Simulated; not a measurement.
# Sc3Ag3Sn3, a composed functional: a self-consistent calculation at fixed positions

Program: an electronic-structure code (development build), plane waves with its own PAW datasets. The cell is strained, with displaced atoms. It was generated, and needn't be a real material.

## Input

Lengths are in Å, energies in eV and positions fractional. Keys for the starting density, mixing and convergence are left out.

```yaml
crystal:
  lattice:
    - [3.567148, 6.155696, 0.087642]
    - [-3.470214, 6.099731, 0.050796]
    - [0.022575, 0.04897, 4.48926]
  atoms:
    - { symbol: Sc, position: [0.547138, 0.427799, 0.51375] }
    - { symbol: Sc, position: [0.461707, 0.979255, 0.46436] }
    - { symbol: Sc, position: [0.990935, 0.575365, 0.552971] }
    - { symbol: Ag, position: [0.225783, 0.760302, 0.915719] }
    - { symbol: Ag, position: [0.73426, 0.968926, 0.002519] }
    - { symbol: Ag, position: [0.03083, 0.26443, 0.988376] }
    - { symbol: Sn, position: [0.660135, 0.659368, 0.019891] }
    - { symbol: Sn, position: [0.318912, 0.366077, 0.009696] }
    - { symbol: Sn, position: [0.966886, 0.009134, 0.48264] }
kpoints:
  mp_grid: { grid: [2, 2, 3], shift: [0, 0, 0] }
magnetization:
  spin_polarized: false
scf:
  occupations: { method: gaussian, width: 0.1449 }
hamiltonian:
  pseudopotentials: { kind: paw }
  xc: { exchange: pbesol, correlation: pbesol, exx: { coeff: 0.247 } }
basis:
  ecutwfc: 420
```

## Result

The hybrid ran on the mesh above. Its free energy and density were then corrected to a 3×3×4 mesh, by adding the change that a PBEsol run showed between the two meshes.

- Free energy: -46912.6754 eV per cell, -5212.5195 eV per atom (its zero depends on the PAW datasets)
- Valence electrons: 132
- k-points at the start of the run: 8
- Spin: not polarised

Electrons near each atom are the smooth valence density's integral over a sphere (radii in Å: Sc 1.40, Ag 1.40, Sn 1.40). The spheres may overlap, only waves up to 11 Å⁻¹ are summed, and the values aren't ionic charges.

| Atom | Electrons |
|---|---|
| Sc 1 | 9.37 |
| Sc 2 | 9.34 |
| Sc 3 | 9.39 |
| Ag 4 | 18.27 |
| Ag 5 | 18.29 |
| Ag 6 | 18.24 |
| Sn 7 | 12.57 |
| Sn 8 | 12.61 |
| Sn 9 | 12.35 |

Long-wave Fourier components of the smooth valence density, as the integral over the cell of the density times exp(-iG·r), in electrons:

| h k l | d, Å | Re | Im |
|---|---|---|---|
| 1 0 0 | 6.144 | 9.28 | -0.41 |
| 1 1 0 | 6.126 | 1.30 | 5.24 |
| 0 1 0 | 6.061 | 6.35 | 5.18 |
| 0 0 1 | 4.488 | 31.6 | 7.24 |
| 1 1 1 | 3.659 | -8.82 | 5.07 |
| 1 0 1 | 3.659 | 10.6 | 1.23 |
| 0 1 1 | 3.611 | -7.91 | -2.76 |
| 0 1 -1 | 3.603 | 4.43 | 5.55 |
| 1 0 -1 | 3.590 | -4.47 | -9.42 |
| 1 1 -1 | 3.583 | -5.81 | -8.10 |
| 2 1 0 | 3.557 | 3.49 | -19.8 |
| 1 -1 0 | 3.518 | 8.32 | 20.9 |
| 1 2 0 | 3.508 | -0.16 | 17.7 |
| 2 0 0 | 3.072 | 2.81 | -8.99 |

This state isn't known to be the ground state.
